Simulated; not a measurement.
# Re2S4Sn, PBE: a self-consistent calculation at fixed positions

Program: an electronic-structure code (development build), plane waves with its own PAW datasets. The cell is a known structure type with other elements put in, at an estimated volume. It was generated, and needn't be a real material.

## Input

Lengths are in Å, energies in eV and positions fractional. Keys for the starting density, mixing and convergence are left out.

```yaml
crystal:
  lattice:
    - [0.0, 5.32029501, 0.0]
    - [5.32029501, 0.0, 0.0]
    - [2.6601475, 2.6601475, -5.3216764]
  atoms:
    - { symbol: Re, position: [0.5, 0.5, 0.0], spin: 2, spin_axis: [0.40818, 0.40818, -0.81657] }
    - { symbol: Re, position: [0.25, 0.75, 0.5], spin: -2, spin_axis: [0.40818, 0.40818, -0.81657] }
    - { symbol: S, position: [0.876, 0.3123, 0.7792] }
    - { symbol: S, position: [0.6877, 0.6552, 0.2208] }
    - { symbol: S, position: [0.3448, 0.9085, 0.7792] }
    - { symbol: S, position: [0.0915, 0.124, 0.2208] }
    - { symbol: Sn, position: [0.75, 0.25, 0.5] }
kpoints:
  mp_grid: { grid: [4, 4, 4], shift: [0.0, 0.0, 0.0] }
magnetization:
  noncollinear: true
  spin_orbit: false
scf:
  occupations: { method: fermi_dirac }
hamiltonian:
  pseudopotentials: { kind: paw }
  xc: pbe
basis:
  ecutwfc: 420
```

## Result

- Free energy: -31364.7779 eV per cell, -4480.6826 eV per atom (its zero depends on the PAW datasets)
- Energy extrapolated to zero smearing: -31364.6814 eV per cell
- Valence electrons: 68
- k-points at the start of the run: 14
- Spin: spinor wavefunctions
- Total spin moment of the cell: about (-0.1, -0.1, 0.2) μB

Electrons near each atom are the smooth valence density's integral over a sphere (radii in Å: Re 1.40, S 1.32, Sn 1.40). The spheres may overlap, only waves up to 11 Å⁻¹ are summed, and the values aren't ionic charges. The spin moments are the program's own, under a smooth weight round each atom that overlaps its neighbours', so an atom can show some of a neighbour's spin and they needn't add up to the total.

| Atom | Electrons | Spin moment (x, y, z), μB |
|---|---|---|
| Re 1 | 13.46 | 0.25, 0.25, -0.50 |
| Re 2 | 13.33 | -0.33, -0.33, 0.66 |
| S 3 | 5.46 | 0.00, 0.00, 0.00 |
| S 4 | 5.46 | 0.00, 0.00, 0.00 |
| S 5 | 5.46 | 0.00, 0.00, 0.00 |
| S 6 | 5.46 | 0.00, 0.00, 0.00 |
| Sn 7 | 12.68 | 0.00, 0.00, 0.00 |

Long-wave Fourier components of the smooth valence density, as its integral over the cell times exp(-iG·r), in electrons:

| h k l | d, Å | Re | Im |
|---|---|---|---|
| 0 0 1 | 5.322 | -7.95 | 0.00 |
| 0 1 0 | 4.759 | -8.91 | -0.37 |
| 1 0 0 | 4.759 | -8.91 | 0.37 |
| 0 1 1 | 4.759 | -8.91 | 0.37 |
| 1 0 1 | 4.759 | -8.91 | -0.37 |
| 1 1 1 | 3.762 | -9.10 | 0.00 |
| 1 -1 0 | 3.762 | -9.10 | 0.00 |
| 1 1 0 | 3.072 | 25.1 | -10.1 |
| 1 1 2 | 3.072 | 25.1 | 10.1 |
| 1 -1 1 | 3.072 | 25.1 | -10.1 |
| 1 -1 -1 | 3.072 | 25.1 | 10.1 |
| 0 1 2 | 2.952 | -8.99 | 0.94 |
| 0 1 -1 | 2.952 | -8.99 | -0.94 |
| 1 0 2 | 2.952 | -8.99 | -0.94 |

This state isn't known to be the ground state.
